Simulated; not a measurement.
# GeAg2S4Ba, r2SCAN: a self-consistent calculation at fixed positions

Program: an electronic-structure code (development build), plane waves with its own PAW datasets. The cell is strained, with displaced atoms. It was generated, and needn't be a real material. It carries a charge of +1 e.

## Input

Lengths are in Å, energies in eV and positions fractional. Keys for the starting density, mixing and convergence are left out.

```yaml
crystal:
  lattice:
    - [-3.331527, 3.340939, 3.951288]
    - [3.35929, -3.34675, 3.979884]
    - [3.336766, 3.35199, -3.956238]
  atoms:
    - { symbol: Ge, position: [0.500477, 0.487502, 0.986475], spin: 0.125 }
    - { symbol: Ag, position: [0.758694, 0.270077, 0.508675], spin: 0.125 }
    - { symbol: Ag, position: [0.24041, 0.729871, 0.484106], spin: 0.125 }
    - { symbol: S, position: [0.537366, 0.52723, 0.368747], spin: 0.125 }
    - { symbol: S, position: [0.466102, 0.846005, 0.004143], spin: 0.125 }
    - { symbol: S, position: [0.170265, 0.150481, 0.630038], spin: 0.125 }
    - { symbol: S, position: [0.855985, 0.473379, 0.0155], spin: 0.125 }
    - { symbol: Ba, position: [0.002693, 0.000562, 0.995657], spin: 0.125 }
kpoints:
  mp_grid: { grid: [4, 4, 4], shift: [0.0, 0.0, 0.5] }
magnetization:
  spin_polarized: true
scf:
  occupations: { method: fermi_dirac, width: 0.0503 }
hamiltonian:
  pseudopotentials: { kind: paw }
  xc: r2scan
basis:
  ecutwfc: 500
total_charge: 1.0
```

## Result

- Free energy: -29114.1170 eV per cell, -3639.2646 eV per atom (its zero depends on the PAW datasets)
- Energy extrapolated to zero smearing: -29114.1040 eV per cell
- Valence electrons: 85
- k-points at the start of the run: 32
- Spin: collinear, with every site's spin moment under 0.01 μB

Electrons near each atom are the smooth valence density's integral over a sphere (radii in Å: Ge 1.40, Ag 1.40, S 1.32, Ba 1.40). The spheres may overlap, only waves up to 11 Å⁻¹ are summed, and the values aren't ionic charges.

| Atom | Electrons |
|---|---|
| Ge 1 | 13.61 |
| Ag 2 | 17.95 |
| Ag 3 | 18.01 |
| S 4 | 5.43 |
| S 5 | 5.33 |
| S 6 | 5.45 |
| S 7 | 5.47 |
| Ba 8 | 7.31 |

Long-wave Fourier components of the smooth valence density, as the integral over the cell of the density times exp(-iG·r), in electrons:

| h k l | d, Å | Re | Im |
|---|---|---|---|
| 0 1 0 | 5.134 | -13.1 | -0.88 |
| 0 1 -1 | 5.119 | -7.71 | -0.77 |
| 1 0 0 | 5.111 | -7.38 | -0.39 |
| 1 0 -1 | 5.099 | -8.84 | 0.65 |
| 0 0 1 | 4.737 | -11.1 | -0.13 |
| 1 -1 0 | 4.730 | -11.7 | -1.87 |
| 1 1 -1 | 3.966 | -18.8 | 0.31 |
| 1 -1 -1 | 3.348 | 32.1 | -2.18 |
| 1 -1 1 | 3.346 | 32.5 | 1.47 |
| 0 2 -1 | 3.048 | 37.3 | 8.51 |
| 1 1 0 | 3.047 | 37.2 | -7.64 |
| 1 1 -2 | 3.035 | 38.0 | -10.7 |
| 2 0 -1 | 3.030 | 38.5 | 7.34 |
| 0 1 1 | 2.808 | 0.11 | 4.17 |

This state isn't known to be the ground state.
